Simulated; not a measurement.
# Cu2F6K2, PBEsol +U: a self-consistent calculation at fixed positions

Program: an electronic-structure code (development build), plane waves with its own PAW datasets. The cell is a known structure type with other elements put in, at an estimated volume. It was generated, and needn't be a real material.

## Input

Lengths are in Å, energies in eV and positions fractional. Keys for the starting density, mixing and convergence are left out.

```yaml
crystal:
  lattice:
    - [4.06460291, 0.0, 0.0]
    - [0.0, 4.06460291, 0.0]
    - [0.0, 0.0, 8.12920582]
  atoms:
    - { symbol: Cu, position: [0.0, 0.0, 0.0], spin: 1.0 }
    - { symbol: Cu, position: [0.0, 0.0, 0.5], spin: 1.0 }
    - { symbol: F, position: [0.5, 0.0, 0.0] }
    - { symbol: F, position: [0.5, 0.0, 0.5] }
    - { symbol: F, position: [0.0, 0.5, 0.0] }
    - { symbol: F, position: [0.0, 0.5, 0.5] }
    - { symbol: F, position: [0.0, 0.0, 0.25] }
    - { symbol: F, position: [0.0, 0.0, 0.75] }
    - { symbol: K, position: [0.5, 0.5, 0.25] }
    - { symbol: K, position: [0.5, 0.5, 0.75] }
kpoints:
  mp_grid: { grid: [5, 5, 3], shift: [0.5, 0.5, 0.0] }
magnetization:
  spin_polarized: true
scf:
  occupations: { method: fermi_dirac, width: 0.0974 }
hamiltonian:
  pseudopotentials: { kind: paw }
  xc: pbesol
  hubbard:
    projectors: all-electron-ortho-atomic
    sites: [{ species: Cu, l: d, u_eff: 2.26 }]
basis:
  ecutwfc: 420
```

## Result

- Free energy: -21015.2093 eV per cell, -2101.5209 eV per atom (its zero depends on the PAW datasets)
- Energy extrapolated to zero smearing: -21015.1798 eV per cell
- Valence electrons: 98
- k-points at the start of the run: 12
- Spin: collinear
- Total spin moment of the cell: about 2.0 μB

Electrons near each atom are the smooth valence density's integral over a sphere (radii in Å: Cu 1.40, F 0.96, K 1.40). The spheres may overlap, only waves up to 11 Å⁻¹ are summed, and the values aren't ionic charges. The spin moments are the program's own, from other spheres that don't overlap.

| Atom | Electrons | Spin moment, μB |
|---|---|---|
| Cu 1 | 18.66 | 0.69 |
| Cu 2 | 18.66 | 0.69 |
| F 3 | 6.69 | 0.10 |
| F 4 | 6.69 | 0.10 |
| F 5 | 6.69 | 0.10 |
| F 6 | 6.69 | 0.10 |
| F 7 | 6.69 | 0.09 |
| F 8 | 6.69 | 0.09 |
| K 9 | 7.86 | 0.00 |
| K 10 | 7.86 | 0.00 |

Long-wave Fourier components of the smooth valence density, as the integral over the cell of the density times exp(-iG·r), in electrons:

| h k l | d, Å | Re | Im |
|---|---|---|---|
| 0 0 2 | 4.065 | 31.7 | 0.00 |
| 0 1 0 | 4.065 | 31.7 | 0.00 |
| 1 0 0 | 4.065 | 31.7 | 0.00 |
| 0 1 2 | 2.874 | 27.2 | 0.00 |
| 0 1 -2 | 2.874 | 27.2 | 0.00 |
| 1 0 2 | 2.874 | 27.2 | 0.00 |
| 1 0 -2 | 2.874 | 27.2 | 0.00 |
| 1 1 0 | 2.874 | 27.2 | 0.00 |
| 1 -1 0 | 2.874 | 27.2 | 0.00 |
| 1 1 2 | 2.347 | -10.0 | 0.00 |
| 1 1 -2 | 2.347 | -10.0 | 0.00 |
| 1 -1 2 | 2.347 | -10.0 | 0.00 |
| 1 -1 -2 | 2.347 | -10.0 | 0.00 |
| 0 0 4 | 2.032 | 53.3 | 0.00 |

This state isn't known to be the ground state.
